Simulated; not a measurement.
# S2LaNa, PBEsol with spin-orbit coupling: a self-consistent calculation at fixed positions

Program: an electronic-structure code (development build), plane waves with its own PAW datasets. The cell is a known structure type with other elements put in, at an estimated volume. It was generated, and needn't be a real material.

## Input

Lengths are in Å, energies in eV and positions fractional. Keys for the starting density, mixing and convergence are left out.

```yaml
crystal:
  lattice:
    - [4.053679, 0.0, 0.0]
    - [-2.02684, 3.510594, 0.0]
    - [-2.02684, 1.170198, 6.94733]
  atoms:
    - { symbol: S, position: [0.23718, 0.76282, 0.71154] }
    - { symbol: S, position: [0.76282, 0.23718, 0.28846] }
    - { symbol: La, position: [0.5, 0.5, 0.5] }
    - { symbol: Na, position: [0.0, 0.0, 0.0] }
kpoints:
  mp_grid: { grid: [5, 5, 3], shift: [0.5, 0.5, 0.5] }
magnetization:
  noncollinear: true
  spin_orbit: true
scf:
  occupations: { method: methfessel_paxton, width: 0.0177 }
hamiltonian:
  pseudopotentials: { kind: paw_fr }
  xc: pbesol
basis:
  ecutwfc: 420
```

## Result

- Free energy: -9419.3361 eV per cell, -2354.8340 eV per atom (its zero depends on the PAW datasets)
- Energy extrapolated to zero smearing: -9419.3361 eV per cell
- Valence electrons: 32
- k-points at the start of the run: 24
- Spin: spinor wavefunctions, with every site's spin moment under 0.01 μB

Electrons near each atom are the smooth valence density's integral over a sphere (radii in Å: S 1.32, La 1.40, Na 1.40). The spheres may overlap, only waves up to 11 Å⁻¹ are summed, and the values aren't ionic charges.

| Atom | Electrons |
|---|---|
| S 1 | 5.41 |
| S 2 | 5.41 |
| La 3 | 8.32 |
| Na 4 | 8.18 |

Long-wave Fourier components of the smooth valence density, as its integral over the cell times exp(-iG·r), in electrons:

| h k l | d, Å | Re | Im |
|---|---|---|---|
| 0 0 1 | 6.947 | -3.07 | 0.00 |
| 0 0 2 | 3.474 | 6.12 | 0.00 |
| 0 1 0 | 3.462 | 2.58 | 0.00 |
| 1 -1 -1 | 3.462 | 2.58 | 0.00 |
| 1 0 0 | 3.462 | 2.58 | 0.00 |
| 0 1 1 | 3.327 | 5.40 | 0.00 |
| 1 -1 0 | 3.327 | 5.40 | 0.00 |
| 1 0 -1 | 3.327 | 5.40 | 0.00 |
| 0 1 -1 | 2.911 | 15.2 | 0.00 |
| 1 -1 -2 | 2.911 | 15.2 | 0.00 |
| 1 0 1 | 2.911 | 15.2 | 0.00 |
| 0 1 2 | 2.685 | 4.77 | 0.00 |
| 1 0 -2 | 2.685 | 4.77 | 0.00 |
| 1 -1 1 | 2.685 | 4.77 | 0.00 |

This state isn't known to be the ground state.
